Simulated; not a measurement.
# Mn2S2, LDA: a self-consistent calculation at fixed positions

Program: an electronic-structure code (development build), plane waves with its own PAW datasets. The cell is a known structure type with other elements put in, at an estimated volume. It was generated, and needn't be a real material.

## Input

Lengths are in Å, energies in eV and positions fractional. Keys for the starting density, mixing and convergence are left out.

```yaml
crystal:
  lattice:
    - [0.0, 2.547862, 2.547862]
    - [2.547862, 0.0, 2.547862]
    - [5.095724, 5.095724, 0.0]
  atoms:
    - { symbol: Mn, position: [0.0, 0.0, 0.0], spin: 4.2, spin_axis: [0.0, 0.0, 1.0] }
    - { symbol: S, position: [0.5, 0.5, 0.25] }
    - { symbol: Mn, position: [0.0, 0.0, 0.5], spin: 4.2, spin_axis: [0.86603, 0.0, -0.5] }
    - { symbol: S, position: [0.5, 0.5, 0.75] }
kpoints:
  mp_grid: { grid: [6, 6, 3], shift: [0.0, 0.0, 0.0] }
magnetization:
  noncollinear: true
  spin_orbit: false
scf:
  occupations: { method: fermi_dirac }
hamiltonian:
  pseudopotentials: { kind: paw }
  xc: lda
basis:
  ecutwfc: 420
```

## Result

The moments were held by a constraint that the input above leaves out: spin_locking {"lock_directions": true}.

- Free energy: -9422.6646 eV per cell, -2355.6661 eV per atom (its zero depends on the PAW datasets)
- Energy extrapolated to zero smearing: -9422.6432 eV per cell
- Valence electrons: 42
- k-points at the start of the run: 16
- Spin: spinor wavefunctions
- Total spin moment of the cell: about (3.9, 0.0, 2.2) μB

Electrons near each atom are the smooth valence density's integral over a sphere (radii in Å: Mn 1.40, S 1.32). The spheres may overlap, only waves up to 11 Å⁻¹ are summed, and the values aren't ionic charges. The spin moments are the program's own, under a smooth weight round each atom that overlaps its neighbours', so an atom can show some of a neighbour's spin and they needn't add up to the total.

| Atom | Electrons | Spin moment (x, y, z), μB |
|---|---|---|
| Mn 1 | 14.12 | 0.01, 0.00, 3.75 |
| S 2 | 5.43 | 0.10, 0.00, 0.06 |
| Mn 3 | 14.12 | 3.25, 0.00, -1.87 |
| S 4 | 5.43 | 0.10, 0.00, 0.06 |

Long-wave Fourier components of the smooth valence density, as its integral over the cell times exp(-iG·r), in electrons:

| h k l | d, Å | Re | Im |
|---|---|---|---|
| 0 0 2 | 2.942 | 15.4 | 0.00 |
| 0 1 0 | 2.942 | 15.3 | 0.00 |
| 1 0 0 | 2.942 | 15.3 | 0.00 |
| 1 1 2 | 2.942 | 15.3 | 0.00 |
| 0 1 2 | 2.548 | 22.3 | 0.00 |
| 1 0 2 | 2.548 | 22.3 | 0.00 |
| 1 1 0 | 2.548 | 22.3 | 0.00 |
| 0 1 -2 | 1.802 | 14.4 | 0.00 |
| 1 0 -2 | 1.802 | 14.4 | 0.00 |
| 1 1 4 | 1.802 | 14.4 | 0.00 |
| 1 2 2 | 1.802 | 14.4 | 0.00 |
| 1 -1 0 | 1.802 | 14.4 | 0.00 |
| 2 1 2 | 1.802 | 14.4 | 0.00 |
| 0 1 4 | 1.536 | 10.9 | 0.00 |
